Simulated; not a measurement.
# O7SrAl2B2, r2SCAN: a self-consistent calculation at fixed positions

Program: an electronic-structure code (development build), plane waves with its own PAW datasets. The cell is a known structure type with other elements put in, at an estimated volume, with no exact symmetry. It was generated, and needn't be a real material.

## Input

Lengths are in Å, energies in eV and positions fractional. Keys for the starting density, mixing and convergence are left out.

```yaml
crystal:
  lattice:
    - [2.51095982, 4.32123658, -0.00926556]
    - [-2.48787948, 4.30791105, -0.01100008]
    - [-0.00487136, -2.89541599, 8.11225057]
  atoms:
    - { symbol: O, position: [0.515315, 0.497123, 0.495386] }
    - { symbol: O, position: [0.28529, 0.947185, 0.788603] }
    - { symbol: O, position: [0.501845, 0.290204, 0.784952] }
    - { symbol: O, position: [0.943974, 0.520808, 0.80846] }
    - { symbol: O, position: [0.519647, 0.999509, 0.197313] }
    - { symbol: O, position: [0.055031, 0.642238, 0.186598] }
    - { symbol: O, position: [0.657779, 0.517557, 0.214271] }
    - { symbol: Sr, position: [0.016326, 0.006302, 0.007574] }
    - { symbol: Al, position: [0.589773, 0.557389, 0.69961] }
    - { symbol: Al, position: [0.445209, 0.406438, 0.287795] }
    - { symbol: B, position: [0.767727, 0.703614, 0.214163] }
    - { symbol: B, position: [0.269256, 0.238873, 0.790984] }
kpoints:
  mp_grid: { grid: [4, 4, 3], shift: [0.0, 0.5, 0.0] }
magnetization:
  spin_polarized: false
scf:
  occupations: { method: fermi_dirac }
  lower_state_search: "off"
hamiltonian:
  pseudopotentials: { kind: paw }
  xc: r2scan
basis:
  ecutwfc: 500
```

## Result

- Free energy: -8946.2942 eV per cell, -745.5245 eV per atom (its zero depends on the PAW datasets)
- Energy extrapolated to zero smearing: -8946.2942 eV per cell
- Valence electrons: 64
- k-points at the start of the run: 24
- Spin: not polarised

Electrons near each atom are the smooth valence density's integral over a sphere (radii in Å: O 0.95, Sr 1.40, Al 1.40, B 1.15). The spheres may overlap, only waves up to 11 Å⁻¹ are summed, and the values aren't ionic charges.

| Atom | Electrons |
|---|---|
| O 1 | 5.91 |
| O 2 | 5.91 |
| O 3 | 5.94 |
| O 4 | 5.89 |
| O 5 | 5.96 |
| O 6 | 5.95 |
| O 7 | 6.07 |
| Sr 8 | 7.98 |
| Al 9 | 4.19 |
| Al 10 | 4.34 |
| B 11 | 5.59 |
| B 12 | 4.83 |

Long-wave Fourier components of the smooth valence density, as its integral over the cell times exp(-iG·r), in electrons:

| h k l | d, Å | Re | Im |
|---|---|---|---|
| 0 0 1 | 8.105 | 12.9 | -0.39 |
| 1 0 0 | 4.267 | -5.72 | 0.12 |
| 1 1 -1 | 4.252 | -6.63 | -0.77 |
| 0 1 0 | 4.247 | -6.21 | 1.45 |
| 1 0 -1 | 4.086 | 3.17 | -2.57 |
| 0 1 -1 | 4.071 | 1.05 | -1.10 |
| 1 1 0 | 4.060 | 1.66 | -1.90 |
| 0 0 2 | 4.053 | -19.0 | -1.38 |
| 1 0 1 | 3.527 | 19.1 | 0.00 |
| 1 1 -2 | 3.526 | 15.1 | -0.42 |
| 0 1 1 | 3.514 | 17.9 | 3.11 |
| 1 0 -2 | 3.239 | 2.56 | -0.70 |
| 0 1 -2 | 3.233 | -0.69 | -0.12 |
| 1 1 1 | 3.220 | -1.55 | 0.90 |

This state isn't known to be the ground state.
